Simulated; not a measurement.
# C3H8, BLYP: a self-consistent calculation at fixed positions

Program: an electronic-structure code (development build), plane waves with its own PAW datasets. The system is an isolated atom, molecule or cluster in a periodic box.

## Input

Lengths are in Å, energies in eV and positions fractional. Keys for the starting density, mixing and convergence are left out.

```yaml
crystal:
  lattice:
    - [14.240894, 0.0, 0.0]
    - [0.0, 15.983619, 0.0]
    - [0.0, 0.0, 14.053945]
  atoms:
    - { symbol: C, position: [0.470450994, 0.502006693, 0.489674047] }
    - { symbol: C, position: [0.527318247, 0.421120645, 0.497140333] }
    - { symbol: C, position: [0.535793644, 0.575397681, 0.515452696] }
    - { symbol: H, position: [0.413804954, 0.501484443, 0.539139985] }
    - { symbol: H, position: [0.446992736, 0.510758549, 0.41930948] }
    - { symbol: H, position: [0.571504385, 0.414261881, 0.434910078] }
    - { symbol: H, position: [0.479096477, 0.36868699, 0.500542673] }
    - { symbol: H, position: [0.569979207, 0.423581792, 0.559833648] }
    - { symbol: H, position: [0.493028391, 0.63131301, 0.519872409] }
    - { symbol: H, position: [0.570329268, 0.562011211, 0.58069052] }
    - { symbol: H, position: [0.586195046, 0.582498505, 0.458907126] }
kpoints:
  mp_grid: { grid: [1, 1, 1], shift: [0.0, 0.0, 0.0] }
magnetization:
  spin_polarized: false
scf:
  occupations: { method: fermi_dirac }
  lower_state_search: "off"
hamiltonian:
  pseudopotentials: { kind: paw }
  xc: blyp
basis:
  ecutwfc: 420
```

## Result

- Free energy: -884.6387 eV per cell, -80.4217 eV per atom (its zero depends on the PAW datasets)
- Energy extrapolated to zero smearing: -884.6387 eV per cell
- Valence electrons: 20
- k-points at the start of the run: 1
- Spin: not polarised

Electrons near each atom are the smooth valence density's integral over a sphere (radii in Å: C 1.06, H 0.66). The spheres may overlap, only waves up to 11 Å⁻¹ are summed, and the values aren't ionic charges.

| Atom | Electrons |
|---|---|
| C 1 | 4.71 |
| C 2 | 4.66 |
| C 3 | 4.67 |
| H 4 | 0.92 |
| H 5 | 0.94 |
| H 6 | 0.89 |
| H 7 | 0.89 |
| H 8 | 0.91 |
| H 9 | 0.89 |
| H 10 | 0.92 |
| H 11 | 0.90 |

Long-wave Fourier components of the smooth valence density, as its integral over the cell times exp(-iG·r), in electrons:

| h k l | d, Å | Re | Im |
|---|---|---|---|
| 0 1 0 | 15.984 | -17.6 | -0.05 |
| 1 0 0 | 14.241 | -18.7 | 1.60 |
| 0 0 1 | 14.054 | -19.1 | 0.14 |
| 1 1 0 | 10.633 | 16.4 | -1.16 |
| 1 -1 0 | 10.633 | 16.6 | -1.32 |
| 0 1 1 | 10.554 | 16.5 | -0.02 |
| 0 1 -1 | 10.554 | 17.2 | 0.14 |
| 1 0 1 | 10.003 | 17.7 | -1.61 |
| 1 0 -1 | 10.003 | 18.1 | -1.36 |
| 1 1 1 | 8.479 | -15.1 | 1.04 |
| 1 1 -1 | 8.479 | -16.2 | 1.08 |
| 1 -1 1 | 8.479 | -16.0 | 1.38 |
| 1 -1 -1 | 8.479 | -15.7 | 1.10 |
| 0 2 0 | 7.992 | 11.7 | -0.02 |

This state isn't known to be the ground state.
